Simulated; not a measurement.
# CaTiO3, LC-ωPBE: a self-consistent calculation at fixed positions

Program: an electronic-structure code (development build), plane waves with its own PAW datasets. The cell matches entry 1567490 of the Crystallography Open Database, at 0.962 times its volume per atom.

## Input

Lengths are in Å, energies in eV and positions fractional. Keys for the starting density, mixing and convergence are left out.

```yaml
crystal:
  lattice:
    - [3.84600098, 0.0, 0.0]
    - [0.0, 3.84600098, 0.0]
    - [0.0, 0.0, 3.84600098]
  atoms:
    - { symbol: Ca, position: [0.0, 0.0, 0.0] }
    - { symbol: Ti, position: [0.5, 0.5, 0.5], spin: 1.0 }
    - { symbol: O, position: [0.0, 0.5, 0.5] }
    - { symbol: O, position: [0.5, 0.0, 0.5] }
    - { symbol: O, position: [0.5, 0.5, 0.0] }
kpoints:
  mp_grid: { grid: [3, 3, 3], shift: [0, 0, 0] }
magnetization:
  spin_polarized: true
scf:
  occupations: { method: fermi_dirac }
hamiltonian:
  pseudopotentials: { kind: paw }
  xc: lc_wpbe
basis:
  ecutwfc: 420
```

## Result

The hybrid ran on the mesh above. Its free energy and density were then corrected to a 5×5×5 mesh, by adding the change that a PBE run showed between the two meshes.

- Free energy: -6031.9843 eV per cell, -1206.3969 eV per atom (its zero depends on the PAW datasets)
- Valence electrons: 40
- k-points at the start of the run: 4
- Spin: collinear, with every site's spin moment under 0.01 μB

Electrons near each atom are the smooth valence density's integral over a sphere (radii in Å: Ca 1.40, Ti 1.40, O 0.95). The spheres may overlap, only waves up to 11 Å⁻¹ are summed, and the values aren't ionic charges.

| Atom | Electrons |
|---|---|
| Ca 1 | 8.30 |
| Ti 2 | 12.22 |
| O 3 | 5.80 |
| O 4 | 5.80 |
| O 5 | 5.80 |

Long-wave Fourier components of the smooth valence density, as its integral over the cell times exp(-iG·r), in electrons:

| h k l | d, Å | Re | Im |
|---|---|---|---|
| 0 0 1 | 3.846 | -6.85 | 0.00 |
| 0 1 0 | 3.846 | -6.85 | 0.00 |
| 1 0 0 | 3.846 | -6.85 | 0.00 |
| 0 1 1 | 2.720 | 7.34 | 0.00 |
| 0 1 -1 | 2.720 | 7.34 | 0.00 |
| 1 0 1 | 2.720 | 7.34 | 0.00 |
| 1 0 -1 | 2.720 | 7.34 | 0.00 |
| 1 1 0 | 2.720 | 7.34 | 0.00 |
| 1 -1 0 | 2.720 | 7.34 | 0.00 |
| 1 1 1 | 2.220 | 9.29 | 0.00 |
| 1 1 -1 | 2.220 | 9.29 | 0.00 |
| 1 -1 1 | 2.220 | 9.29 | 0.00 |
| 1 -1 -1 | 2.220 | 9.29 | 0.00 |
| 0 0 2 | 1.923 | 16.5 | 0.00 |

This state isn't known to be the ground state. A hybrid can settle in a wrong state on a partly filled d or f shell, so these values are doubtful.
